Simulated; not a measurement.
# Si2S2Rh3, PBE with spin-orbit coupling: a self-consistent calculation at fixed positions

Program: an electronic-structure code (development build), plane waves with its own PAW datasets. The cell is a known structure type with other elements put in, at an estimated volume. It was generated, and needn't be a real material.

## Input

Lengths are in Å, energies in eV and positions fractional. Keys for the starting density, mixing and convergence are left out.

```yaml
crystal:
  lattice:
    - [5.258994, 0.0, 0.0]
    - [2.575262, 4.585309, 0.0]
    - [2.575262, 1.50727, 4.330495]
  atoms:
    - { symbol: Si, position: [0.5, 0.5, 0.5] }
    - { symbol: S, position: [0.215, 0.215, 0.215] }
    - { symbol: S, position: [0.785, 0.785, 0.785] }
    - { symbol: Si, position: [0.0, 0.0, 0.0] }
    - { symbol: Rh, position: [0.0, 0.5, 0.5], spin: 1, spin_axis: [0.48969, 0.28661, 0.82345] }
    - { symbol: Rh, position: [0.5, 0.0, 0.5], spin: 1, spin_axis: [0.48969, 0.28661, 0.82345] }
    - { symbol: Rh, position: [0.5, 0.5, 0.0], spin: 1, spin_axis: [0.48969, 0.28661, 0.82345] }
kpoints:
  mp_grid: { grid: [4, 4, 4], shift: [0.0, 0.0, 0.0] }
magnetization:
  noncollinear: true
  spin_orbit: true
scf:
  occupations: { method: gaussian, width: 0.2476 }
hamiltonian:
  pseudopotentials: { kind: paw_fr }
  xc: pbe
basis:
  ecutwfc: 420
```

## Result

- Free energy: -22291.0669 eV per cell, -3184.4381 eV per atom (its zero depends on the PAW datasets)
- Energy extrapolated to zero smearing: -22291.0251 eV per cell
- Valence electrons: 71
- k-points at the start of the run: 24
- Spin: spinor wavefunctions, with every site's spin moment under 0.01 μB

Electrons near each atom are the smooth valence density's integral over a sphere (radii in Å: Si 1.40, S 1.32, Rh 1.40). The spheres may overlap, only waves up to 11 Å⁻¹ are summed, and the values aren't ionic charges.

| Atom | Electrons |
|---|---|
| Si 1 | 3.17 |
| S 2 | 5.98 |
| S 3 | 5.98 |
| Si 4 | 3.15 |
| Rh 5 | 16.93 |
| Rh 6 | 16.93 |
| Rh 7 | 16.93 |

Long-wave Fourier components of the smooth valence density, as its integral over the cell times exp(-iG·r), in electrons:

| h k l | d, Å | Re | Im |
|---|---|---|---|
| 0 0 1 | 4.330 | -11.7 | 0.00 |
| 1 0 0 | 4.330 | -11.7 | 0.00 |
| 0 1 0 | 4.330 | -11.7 | 0.00 |
| 1 1 1 | 4.272 | 35.2 | 0.00 |
| 1 1 0 | 3.737 | -15.4 | 0.00 |
| 1 0 1 | 3.737 | -15.4 | 0.00 |
| 0 1 1 | 3.737 | -15.4 | 0.00 |
| 0 1 -1 | 2.656 | -4.30 | 0.00 |
| 1 0 -1 | 2.656 | -4.30 | 0.00 |
| 1 -1 0 | 2.656 | -4.30 | 0.00 |
| 1 2 1 | 2.629 | -5.73 | 0.00 |
| 2 1 1 | 2.629 | -5.73 | 0.00 |
| 1 1 2 | 2.629 | -5.73 | 0.00 |
| 1 1 -1 | 2.264 | 24.4 | 0.00 |

This state isn't known to be the ground state.
